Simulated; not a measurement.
# PbBi2Cl2O4, r2SCAN: a self-consistent calculation at fixed positions

Program: an electronic-structure code (development build), plane waves with its own PAW datasets. The cell is a crystal's, with a point defect. It was generated, and needn't be a real material.

## Input

Lengths are in Å, energies in eV and positions fractional. Keys for the starting density, mixing and convergence are left out.

```yaml
crystal:
  lattice:
    - [-5.797142, 0.022692, 0.035934]
    - [0.022483, -5.433936, 0.023814]
    - [2.858898, -0.037883, 6.273573]
  atoms:
    - { symbol: Pb, position: [0.40798, 0.723215, 0.805259] }
    - { symbol: Bi, position: [0.046383, 0.731096, 0.161444] }
    - { symbol: Bi, position: [0.889014, 0.193822, 0.802928] }
    - { symbol: Cl, position: [0.764497, 0.771975, 0.503552] }
    - { symbol: Cl, position: [0.24353, 0.232149, 0.511012] }
    - { symbol: O, position: [0.735178, 0.97702, 0.998057] }
    - { symbol: O, position: [0.256957, 0.483199, 0.005547] }
    - { symbol: O, position: [0.220335, 0.979758, 0.000875] }
    - { symbol: O, position: [0.748645, 0.522556, 0.011011] }
kpoints:
  mp_grid: { grid: [4, 4, 3], shift: [0.5, 0.0, 0.5] }
magnetization:
  spin_polarized: false
scf:
  occupations: { method: fermi_dirac }
  lower_state_search: "off"
hamiltonian:
  pseudopotentials: { kind: paw }
  xc: r2scan
total_charge: 2
basis:
  ecutwfc: 500
```

## Result

- Free energy: -41189.4284 eV per cell, -4576.6032 eV per atom (its zero depends on the PAW datasets)
- Energy extrapolated to zero smearing: -41189.2720 eV per cell
- Valence electrons: 80
- k-points at the start of the run: 24
- Spin: not polarised

Electrons near each atom are the smooth valence density's integral over a sphere (radii in Å: Pb 1.40, Bi 1.40, Cl 1.28, O 0.95). The spheres may overlap, only waves up to 11 Å⁻¹ are summed, and the values aren't ionic charges.

| Atom | Electrons |
|---|---|
| Pb 1 | 11.67 |
| Bi 2 | 12.72 |
| Bi 3 | 12.42 |
| Cl 4 | 5.95 |
| Cl 5 | 5.95 |
| O 6 | 5.56 |
| O 7 | 5.37 |
| O 8 | 5.49 |
| O 9 | 5.60 |

Long-wave Fourier components of the smooth valence density, as its integral over the cell times exp(-iG·r), in electrons:

| h k l | d, Å | Re | Im |
|---|---|---|---|
| 0 0 1 | 6.291 | 25.1 | 11.9 |
| 0 1 0 | 5.434 | 2.24 | 13.0 |
| 1 0 0 | 5.290 | 11.6 | -1.63 |
| 1 0 -1 | 5.240 | 8.84 | 8.08 |
| 0 1 1 | 4.130 | 7.53 | 10.4 |
| 0 1 -1 | 4.095 | -9.91 | 3.58 |
| 1 -1 0 | 3.798 | 0.38 | 8.17 |
| 1 -1 -1 | 3.793 | 12.6 | 3.93 |
| 1 1 0 | 3.783 | 6.53 | -1.38 |
| 1 1 -1 | 3.751 | -4.54 | -10.6 |
| 1 0 1 | 3.418 | 0.97 | -8.00 |
| 1 0 -2 | 3.378 | 0.13 | 8.02 |
| 0 0 2 | 3.146 | 9.34 | 1.05 |
| 2 0 -1 | 2.898 | 11.0 | 1.30 |

This state isn't known to be the ground state.
